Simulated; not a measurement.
# Ba2YO6Re, PBE: a self-consistent calculation at fixed positions

Program: an electronic-structure code (development build), plane waves with its own PAW datasets. The cell is disordered. It was generated, and needn't be a real material.

## Input

Lengths are in Å, energies in eV and positions fractional. Keys for the starting density, mixing and convergence are left out.

```yaml
crystal:
  lattice:
    - [6.496074, 0.213379, 1.442048]
    - [0.252308, 5.469348, 0.403906]
    - [0.732981, -1.522104, 4.35166]
  atoms:
    - { symbol: Ba, position: [0.360335, 0.237116, 0.559692] }
    - { symbol: Ba, position: [0.930756, 0.351804, 0.338695] }
    - { symbol: "Y", position: [0.527582, 0.81258, 0.85205] }
    - { symbol: O, position: [0.071286, 0.755279, 0.07954] }
    - { symbol: O, position: [0.379987, 0.467392, 0.089324] }
    - { symbol: O, position: [0.923752, 0.63734, 0.873911] }
    - { symbol: O, position: [0.628666, 0.329714, 0.07769] }
    - { symbol: O, position: [0.61294, 0.641248, 0.229867] }
    - { symbol: O, position: [0.744246, 0.879636, 0.176168] }
    - { symbol: Re, position: [0.949355, 0.979292, 0.723204] }
kpoints:
  mp_grid: { grid: [3, 4, 4], shift: [0.5, 0.0, 0.5] }
magnetization:
  spin_polarized: false
scf:
  occupations: { method: fermi_dirac }
  lower_state_search: "off"
hamiltonian:
  pseudopotentials: { kind: paw }
  xc: pbe
basis:
  ecutwfc: 420
```

## Result

- Free energy: -30003.0641 eV per cell, -3000.3064 eV per atom (its zero depends on the PAW datasets)
- Energy extrapolated to zero smearing: -30002.9330 eV per cell
- Valence electrons: 82
- k-points at the start of the run: 24
- Spin: not polarised

Electrons near each atom are the smooth valence density's integral over a sphere (radii in Å: Ba 1.40, Y 1.40, O 0.95, Re 1.40). The spheres may overlap, only waves up to 11 Å⁻¹ are summed, and the values aren't ionic charges.

| Atom | Electrons |
|---|---|
| Ba 1 | 7.54 |
| Ba 2 | 7.54 |
| Y 3 | 8.87 |
| O 4 | 5.43 |
| O 5 | 5.50 |
| O 6 | 5.58 |
| O 7 | 5.53 |
| O 8 | 5.58 |
| O 9 | 5.59 |
| Re 10 | 13.42 |

Long-wave Fourier components of the smooth valence density, as its integral over the cell times exp(-iG·r), in electrons:

| h k l | d, Å | Re | Im |
|---|---|---|---|
| 1 0 0 | 6.128 | 3.23 | 12.4 |
| 0 1 0 | 5.213 | 0.90 | 8.58 |
| 1 1 0 | 4.423 | 2.05 | 6.96 |
| 1 0 1 | 4.299 | -0.85 | 13.3 |
| 0 0 1 | 4.179 | 14.2 | -0.03 |
| 0 1 -1 | 3.879 | -2.43 | -1.53 |
| 1 -1 1 | 3.637 | -0.86 | 2.28 |
| 1 -1 0 | 3.634 | 15.1 | 0.53 |
| 2 0 1 | 3.098 | -7.37 | 4.11 |
| 1 1 1 | 3.069 | 1.68 | 6.41 |
| 2 0 0 | 3.064 | 14.8 | 4.76 |
| 1 1 -1 | 3.007 | 5.54 | 5.84 |
| 1 0 -1 | 2.966 | -6.81 | -3.64 |
| 2 1 0 | 2.902 | 9.02 | 6.55 |

This state isn't known to be the ground state.
